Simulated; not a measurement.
# Rb4Br5Te, B3LYP: a self-consistent calculation at fixed positions

Program: an electronic-structure code (development build), plane waves with its own PAW datasets. The system is an isolated atom, molecule or cluster in a periodic box.

## Input

Lengths are in Å, energies in eV and positions fractional. Keys for the starting density, mixing and convergence are left out.

```yaml
crystal:
  lattice:
    - [17.548686, 0.0, 0.0]
    - [0.0, 16.689493, 0.0]
    - [0.0, 0.0, 17.555115]
  atoms:
    - { symbol: Rb, position: [0.679103584, 0.444952433, 0.549941708] }
    - { symbol: Br, position: [0.505624315, 0.337416506, 0.506778436] }
    - { symbol: Rb, position: [0.320896416, 0.66200633, 0.457005855] }
    - { symbol: Br, position: [0.501138069, 0.551933863, 0.503531454] }
    - { symbol: Rb, position: [0.500091951, 0.445948578, 0.320778902] }
    - { symbol: Br, position: [0.338971255, 0.437051257, 0.452887607] }
    - { symbol: Br, position: [0.51591133, 0.441914953, 0.674768058] }
    - { symbol: Rb, position: [0.507138939, 0.662583494, 0.679221098] }
    - { symbol: Br, position: [0.342857901, 0.539403686, 0.634527352] }
    - { symbol: Te, position: [0.428926091, 0.435976125, 0.562627879] }
kpoints:
  mp_grid: { grid: [1, 1, 1], shift: [0, 0, 0] }
magnetization:
  spin_polarized: false
scf:
  occupations: { method: fermi_dirac }
hamiltonian:
  pseudopotentials: { kind: paw }
  xc: b3lyp
basis:
  ecutwfc: 420
```

## Result

- Free energy: -34085.0874 eV per cell, -3408.5087 eV per atom (its zero depends on the PAW datasets)
- Valence electrons: 87
- k-points at the start of the run: 1
- Spin: not polarised

Electrons near each atom are the smooth valence density's integral over a sphere (radii in Å: Rb 1.40, Br 1.40, Te 1.40). The spheres may overlap, only waves up to 11 Å⁻¹ are summed, and the values aren't ionic charges.

| Atom | Electrons |
|---|---|
| Rb 1 | 7.42 |
| Br 2 | 6.27 |
| Rb 3 | 7.41 |
| Br 4 | 6.20 |
| Rb 5 | 7.41 |
| Br 6 | 6.18 |
| Br 7 | 6.18 |
| Rb 8 | 7.42 |
| Br 9 | 6.14 |
| Te 10 | 14.38 |

Long-wave Fourier components of the smooth valence density, as its integral over the cell times exp(-iG·r), in electrons:

| h k l | d, Å | Re | Im |
|---|---|---|---|
| 0 0 1 | 17.555 | -66.7 | 16.2 |
| 1 0 0 | 17.549 | -67.0 | -17.2 |
| 0 1 0 | 16.689 | -69.2 | -4.56 |
| 1 0 1 | 12.411 | 49.6 | 1.09 |
| 1 0 -1 | 12.411 | 49.4 | 28.4 |
| 0 1 1 | 12.096 | 49.7 | -6.99 |
| 0 1 -1 | 12.096 | 56.3 | 18.3 |
| 1 1 0 | 12.094 | 58.6 | 18.7 |
| 1 -1 0 | 12.094 | 47.9 | 7.15 |
| 1 1 1 | 9.959 | -41.2 | -7.74 |
| 1 1 -1 | 9.959 | -47.0 | -26.8 |
| 1 -1 1 | 9.959 | -39.8 | 5.81 |
| 1 -1 -1 | 9.959 | -29.6 | -14.2 |
| 0 0 2 | 8.778 | 27.4 | -19.8 |

This state isn't known to be the ground state.
